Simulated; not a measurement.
# Cl10SbSi, PBE: a self-consistent calculation at fixed positions

Program: an electronic-structure code (development build), plane waves with its own PAW datasets. The cell is a crystal's, with a point defect. It was generated, and needn't be a real material.

## Input

Lengths are in Å, energies in eV and positions fractional. Keys for the starting density, mixing and convergence are left out.

```yaml
crystal:
  lattice:
    - [3.734103, 6.476259, 0.001477]
    - [-3.734952, 6.476749, 0.003412]
    - [-0.002069, 0.003019, 7.994684]
  atoms:
    - { symbol: Cl, position: [0.340593, 0.32368, 0.547407] }
    - { symbol: Cl, position: [0.655848, 0.674302, 0.038783] }
    - { symbol: Cl, position: [0.3338, 0.333675, 0.968428] }
    - { symbol: Cl, position: [0.661703, 0.665624, 0.463876] }
    - { symbol: Sb, position: [0.330659, 0.342862, 0.253042] }
    - { symbol: Si, position: [0.656165, 0.662322, 0.756005] }
    - { symbol: Cl, position: [0.160911, 0.140838, 0.248365] }
    - { symbol: Cl, position: [0.849663, 0.314926, 0.763144] }
    - { symbol: Cl, position: [0.677023, 0.161972, 0.236855] }
    - { symbol: Cl, position: [0.855726, 0.837716, 0.75554] }
    - { symbol: Cl, position: [0.148185, 0.668092, 0.251458] }
    - { symbol: Cl, position: [0.302963, 0.849598, 0.741515] }
kpoints:
  mp_grid: { grid: [3, 3, 3], shift: [0.0, 0.0, 0.0] }
magnetization:
  spin_polarized: false
scf:
  occupations: { method: fermi_dirac }
  lower_state_search: "off"
hamiltonian:
  pseudopotentials: { kind: paw }
  xc: pbe
basis:
  ecutwfc: 420
```

## Result

- Free energy: -17921.9814 eV per cell, -1493.4984 eV per atom (its zero depends on the PAW datasets)
- Energy extrapolated to zero smearing: -17921.8374 eV per cell
- Valence electrons: 89
- k-points at the start of the run: 14
- Spin: not polarised

Electrons near each atom are the smooth valence density's integral over a sphere (radii in Å: Cl 1.28, Sb 1.40, Si 1.40). The spheres may overlap, only waves up to 11 Å⁻¹ are summed, and the values aren't ionic charges.

| Atom | Electrons |
|---|---|
| Cl 1 | 6.19 |
| Cl 2 | 6.13 |
| Cl 3 | 6.25 |
| Cl 4 | 6.09 |
| Sb 5 | 13.53 |
| Si 6 | 3.25 |
| Cl 7 | 6.15 |
| Cl 8 | 6.12 |
| Cl 9 | 6.24 |
| Cl 10 | 6.05 |
| Cl 11 | 6.35 |
| Cl 12 | 6.10 |

Long-wave Fourier components of the smooth valence density, as its integral over the cell times exp(-iG·r), in electrons:

| h k l | d, Å | Re | Im |
|---|---|---|---|
| 0 0 1 | 7.995 | 0.91 | -10.0 |
| 1 1 0 | 6.476 | -10.8 | 9.00 |
| 0 1 0 | 6.471 | -11.8 | -8.47 |
| 1 0 0 | 6.470 | -11.2 | -9.62 |
| 1 1 1 | 5.034 | 16.5 | 5.32 |
| 0 1 1 | 5.032 | -15.4 | 4.97 |
| 1 1 -1 | 5.030 | -16.1 | -4.78 |
| 1 0 -1 | 5.030 | 15.7 | -4.41 |
| 1 0 1 | 5.029 | -15.1 | 6.58 |
| 0 1 -1 | 5.028 | 15.4 | -6.04 |
| 0 0 2 | 3.997 | -22.9 | -0.63 |
| 1 2 0 | 3.738 | 20.5 | -2.34 |
| 2 1 0 | 3.738 | 20.5 | 0.60 |
| 1 -1 0 | 3.735 | 20.3 | -0.51 |

This state isn't known to be the ground state.
